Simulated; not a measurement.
# Y5Sr, r2SCAN: a self-consistent calculation at fixed positions

Program: an electronic-structure code (development build), plane waves with its own PAW datasets. The cell is a known structure type with other elements put in, at an estimated volume. It was generated, and needn't be a real material.

## Input

Lengths are in Å, energies in eV and positions fractional. Keys for the starting density, mixing and convergence are left out.

```yaml
crystal:
  lattice:
    - [3.150911, 5.457534, 0.0]
    - [-3.150911, 5.457534, 0.0]
    - [0.0, 0.0, 5.143014]
  atoms:
    - { symbol: "Y", position: [0.3333, 0.3334, 0.0] }
    - { symbol: "Y", position: [0.6666, 0.6667, 0.0] }
    - { symbol: "Y", position: [0.5, 0.5, 0.5] }
    - { symbol: "Y", position: [0.5, 0.0, 0.5] }
    - { symbol: "Y", position: [0.0, 0.5, 0.5] }
    - { symbol: Sr, position: [0.0, 0.0, 0.0] }
kpoints:
  mp_grid: { grid: [4, 4, 4], shift: [0.0, 0.0, 0.5] }
magnetization:
  spin_polarized: false
scf:
  occupations: { method: fermi_dirac }
  lower_state_search: "off"
hamiltonian:
  pseudopotentials: { kind: paw }
  xc: r2scan
basis:
  ecutwfc: 500
```

## Result

- Free energy: -22849.9561 eV per cell, -3808.3260 eV per atom (its zero depends on the PAW datasets)
- Energy extrapolated to zero smearing: -22849.8311 eV per cell
- Valence electrons: 65
- k-points at the start of the run: 14
- Spin: not polarised

Electrons near each atom are the smooth valence density's integral over a sphere (radii in Å: Y 1.40, Sr 1.40). The spheres may overlap, only waves up to 11 Å⁻¹ are summed, and the values aren't ionic charges.

| Atom | Electrons |
|---|---|
| Y 1 | 9.09 |
| Y 2 | 9.09 |
| Y 3 | 9.13 |
| Y 4 | 9.13 |
| Y 5 | 9.13 |
| Sr 6 | 8.05 |

Long-wave Fourier components of the smooth valence density, as its integral over the cell times exp(-iG·r), in electrons:

| h k l | d, Å | Re | Im |
|---|---|---|---|
| 1 0 0 | 5.457 | -9.42 | 0.00 |
| 0 1 0 | 5.457 | -9.42 | 0.00 |
| 1 1 0 | 5.457 | -9.42 | 0.00 |
| 0 0 1 | 5.143 | -0.90 | 0.00 |
| 0 1 1 | 3.743 | 5.82 | 0.00 |
| 0 1 -1 | 3.743 | 5.82 | 0.00 |
| 1 0 1 | 3.743 | 5.82 | 0.00 |
| 1 0 -1 | 3.743 | 5.82 | 0.00 |
| 1 1 1 | 3.743 | 5.83 | 0.00 |
| 1 1 -1 | 3.743 | 5.83 | 0.00 |
| 1 -1 0 | 3.151 | 10.6 | 0.01 |
| 2 1 0 | 3.151 | 10.6 | 0.00 |
| 1 2 0 | 3.151 | 10.6 | 0.00 |
| 2 0 0 | 2.729 | 13.4 | 0.00 |

This state isn't known to be the ground state.
